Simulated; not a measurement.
# C4N8Cd4, a composed functional: a self-consistent calculation at fixed positions

Program: an electronic-structure code (development build), plane waves with its own PAW datasets. The cell is a known structure type with other elements put in, at an estimated volume. It was generated, and needn't be a real material.

## Input

Lengths are in Å, energies in eV and positions fractional. Keys for the starting density, mixing and convergence are left out.

```yaml
crystal:
  lattice:
    - [6.853021, 0.0, 0.0]
    - [0.0, 6.980638, 0.0]
    - [-2.188374, 0.0, 5.102896]
  atoms:
    - { symbol: C, position: [0.2313, 0.1197, 0.4342] }
    - { symbol: C, position: [0.2687, 0.6197, 0.5658] }
    - { symbol: C, position: [0.7687, 0.8803, 0.5658] }
    - { symbol: C, position: [0.7313, 0.3803, 0.4342] }
    - { symbol: "N", position: [0.218, 0.1267, 0.1846] }
    - { symbol: "N", position: [0.282, 0.6267, 0.8154] }
    - { symbol: "N", position: [0.782, 0.8733, 0.8154] }
    - { symbol: "N", position: [0.718, 0.3733, 0.1846] }
    - { symbol: "N", position: [0.2996, 0.122, 0.6536] }
    - { symbol: "N", position: [0.2004, 0.622, 0.3464] }
    - { symbol: "N", position: [0.7004, 0.878, 0.3464] }
    - { symbol: "N", position: [0.7996, 0.378, 0.6536] }
    - { symbol: Cd, position: [0.7578, 0.1338, 0.9949] }
    - { symbol: Cd, position: [0.7422, 0.6338, 0.0051] }
    - { symbol: Cd, position: [0.2422, 0.8662, 0.0051] }
    - { symbol: Cd, position: [0.2578, 0.3662, 0.9949] }
kpoints:
  mp_grid: { grid: [3, 3, 4], shift: [0.0, 0.5, 0.5] }
magnetization:
  spin_polarized: false
scf:
  occupations: { method: methfessel_paxton, width: 0.1478 }
  lower_state_search: "off"
hamiltonian:
  pseudopotentials: { kind: paw }
  xc: { exchange: r2scan, correlation: pbesol }
basis:
  ecutwfc: 500
```

## Result

- Free energy: -37200.7359 eV per cell, -2325.0460 eV per atom (its zero depends on the PAW datasets)
- Energy extrapolated to zero smearing: -37200.7359 eV per cell
- Valence electrons: 136
- k-points at the start of the run: 12
- Spin: not polarised

Electrons near each atom are the smooth valence density's integral over a sphere (radii in Å: C 1.06, N 1.02, Cd 1.40). The spheres may overlap, only waves up to 11 Å⁻¹ are summed, and the values aren't ionic charges.

| Atom | Electrons |
|---|---|
| C 1 | 5.26 |
| C 2 | 5.26 |
| C 3 | 5.26 |
| C 4 | 5.26 |
| N 5 | 5.23 |
| N 6 | 5.23 |
| N 7 | 5.23 |
| N 8 | 5.23 |
| N 9 | 5.50 |
| N 10 | 5.50 |
| N 11 | 5.50 |
| N 12 | 5.50 |
| Cd 13 | 18.75 |
| Cd 14 | 18.75 |
| Cd 15 | 18.75 |
| Cd 16 | 18.75 |

Long-wave Fourier components of the smooth valence density, as the integral over the cell of the density times exp(-iG·r), in electrons:

| h k l | d, Å | Re | Im |
|---|---|---|---|
| 0 0 1 | 5.103 | 53.6 | 0.00 |
| 1 1 0 | 4.676 | 1.76 | 0.00 |
| 1 -1 0 | 4.676 | 1.76 | 0.00 |
| 0 1 1 | 4.120 | -3.00 | 0.00 |
| 0 1 -1 | 4.120 | 3.00 | 0.00 |
| 1 1 -1 | 4.096 | 9.96 | 0.00 |
| 1 -1 -1 | 4.096 | 9.96 | 0.00 |
| 0 2 0 | 3.490 | -5.55 | 0.00 |
| 2 0 -1 | 3.330 | -33.5 | 0.00 |
| 2 0 0 | 3.149 | -88.7 | 0.00 |
| 1 2 0 | 3.053 | 18.1 | 0.00 |
| 1 -2 0 | 3.053 | -18.1 | 0.00 |
| 1 1 1 | 3.034 | -0.68 | 0.00 |
| 1 -1 1 | 3.034 | -0.68 | 0.00 |

This state isn't known to be the ground state.
